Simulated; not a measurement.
# Au2Li4Sb2, PBE0: a self-consistent calculation at fixed positions

Program: an electronic-structure code (development build), plane waves with its own PAW datasets. The cell is strained, with displaced atoms. It was generated, and needn't be a real material.

## Input

Lengths are in Å, energies in eV and positions fractional. Keys for the starting density, mixing and convergence are left out.

```yaml
crystal:
  lattice:
    - [-6.560829, 3.703058, 3.433057]
    - [3.173739, -0.025072, 3.244777]
    - [3.083222, 3.243228, 0.065445]
  atoms:
    - { symbol: Au, position: [0.347472, 0.118122, 0.156379] }
    - { symbol: Au, position: [0.87594, 0.599938, 0.652914] }
    - { symbol: Li, position: [0.266402, 0.790155, 0.723807] }
    - { symbol: Li, position: [0.771023, 0.281101, 0.215347] }
    - { symbol: Sb, position: [0.02529, 0.01697, 0.9491] }
    - { symbol: Sb, position: [0.492055, 0.52012, 0.471241] }
    - { symbol: Li, position: [0.130165, 0.37776, 0.373516] }
    - { symbol: Li, position: [0.620143, 0.879958, 0.863648] }
kpoints:
  mp_grid: { grid: [1, 3, 3], shift: [0, 0, 0] }
magnetization:
  spin_polarized: false
scf:
  occupations: { method: fermi_dirac }
hamiltonian:
  pseudopotentials: { kind: paw }
  xc: pbe0
basis:
  ecutwfc: 420
```

## Result

The hybrid ran on the mesh above. Its free energy and density were then corrected to a 3×5×5 mesh, by adding the change that a PBE run showed between the two meshes.

- Free energy: -40097.6850 eV per cell, -5012.2106 eV per atom (its zero depends on the PAW datasets)
- Valence electrons: 80
- k-points at the start of the run: 5
- Spin: not polarised

Electrons near each atom are the smooth valence density's integral over a sphere (radii in Å: Au 1.40, Li 1.40, Sb 1.40). The spheres may overlap, only waves up to 11 Å⁻¹ are summed, and the values aren't ionic charges.

| Atom | Electrons |
|---|---|
| Au 1 | 17.99 |
| Au 2 | 17.88 |
| Li 3 | 2.87 |
| Li 4 | 2.71 |
| Sb 5 | 13.27 |
| Sb 6 | 13.19 |
| Li 7 | 2.85 |
| Li 8 | 2.66 |

Long-wave Fourier components of the smooth valence density, as the integral over the cell of the density times exp(-iG·r), in electrons:

| h k l | d, Å | Re | Im |
|---|---|---|---|
| 1 0 0 | 7.950 | 2.23 | -5.03 |
| 2 0 0 | 3.975 | 12.3 | 22.2 |
| 0 1 0 | 3.895 | -0.89 | -1.08 |
| 0 0 1 | 3.884 | -0.65 | 1.39 |
| 1 -1 -1 | 3.810 | 1.45 | -0.15 |
| 1 -1 0 | 3.780 | 16.2 | -22.5 |
| 0 1 1 | 3.737 | 14.1 | -20.4 |
| 1 0 -1 | 3.645 | 22.8 | -26.8 |
| 1 0 1 | 3.353 | -6.46 | 6.61 |
| 1 1 0 | 3.271 | -6.29 | -9.17 |
| 2 -1 -1 | 3.198 | -5.89 | -11.2 |
| 2 -1 0 | 3.075 | -3.69 | -8.35 |
| 1 1 1 | 3.072 | -0.02 | -0.94 |
| 2 0 -1 | 2.937 | -3.59 | -8.40 |

This state isn't known to be the ground state.
